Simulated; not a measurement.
# N4W4, a composed functional: a self-consistent calculation at fixed positions

Program: an electronic-structure code (development build), plane waves with its own PAW datasets. The cell matches entry 1538664 of the Crystallography Open Database, at 1.014 times its volume per atom.

## Input

Lengths are in Å, energies in eV and positions fractional. Keys for the starting density, mixing and convergence are left out.

```yaml
crystal:
  lattice:
    - [4.149546, 0.0, 0.0]
    - [0.0, 4.149546, 0.0]
    - [0.0, 0.0, 4.149546]
  atoms:
    - { symbol: "N", position: [0.5, 0.0, 0.0] }
    - { symbol: "N", position: [0.0, 0.0, 0.5] }
    - { symbol: "N", position: [0.0, 0.5, 0.0] }
    - { symbol: "N", position: [0.5, 0.5, 0.5] }
    - { symbol: W, position: [0.0, 0.0, 0.0] }
    - { symbol: W, position: [0.0, 0.5, 0.5] }
    - { symbol: W, position: [0.5, 0.5, 0.0] }
    - { symbol: W, position: [0.5, 0.0, 0.5] }
kpoints:
  mp_grid: { grid: [3, 3, 3], shift: [0, 0, 0] }
magnetization:
  spin_polarized: false
scf:
  occupations: { method: cold, width: 0.0146 }
hamiltonian:
  pseudopotentials: { kind: paw }
  xc: { exchange: pbesol, correlation: pbesol, exx: { coeff: 0.45 } }
basis:
  ecutwfc: 420
```

## Result

The hybrid ran on the mesh above. Its free energy and density were then corrected to a 4×4×4 mesh, by adding the change that a PBEsol run showed between the two meshes.

- Free energy: -42793.3228 eV per cell, -5349.1654 eV per atom (its zero depends on the PAW datasets)
- Valence electrons: 76
- k-points at the start of the run: 4
- Spin: not polarised

Electrons near each atom are the smooth valence density's integral over a sphere (radii in Å: N 1.02, W 1.40). The spheres may overlap, only waves up to 11 Å⁻¹ are summed, and the values aren't ionic charges.

| Atom | Electrons |
|---|---|
| N 1 | 5.46 |
| N 2 | 5.46 |
| N 3 | 5.46 |
| N 4 | 5.46 |
| W 5 | 13.42 |
| W 6 | 13.42 |
| W 7 | 13.42 |
| W 8 | 13.42 |

Long-wave Fourier components of the smooth valence density, as its integral over the cell times exp(-iG·r), in electrons:

| h k l | d, Å | Re | Im |
|---|---|---|---|
| 1 1 1 | 2.396 | 10.7 | 0.00 |
| 1 1 -1 | 2.396 | 10.7 | 0.00 |
| 1 -1 1 | 2.396 | 10.7 | 0.00 |
| 1 -1 -1 | 2.396 | 10.7 | 0.00 |
| 0 0 2 | 2.075 | 25.5 | 0.00 |
| 0 2 0 | 2.075 | 25.5 | 0.00 |
| 2 0 0 | 2.075 | 25.5 | 0.00 |
| 0 2 2 | 1.467 | 10.6 | 0.00 |
| 0 2 -2 | 1.467 | 10.6 | 0.00 |
| 2 0 2 | 1.467 | 10.6 | 0.00 |
| 2 0 -2 | 1.467 | 10.6 | 0.00 |
| 2 2 0 | 1.467 | 10.6 | 0.00 |
| 2 -2 0 | 1.467 | 10.6 | 0.00 |

This state isn't known to be the ground state.
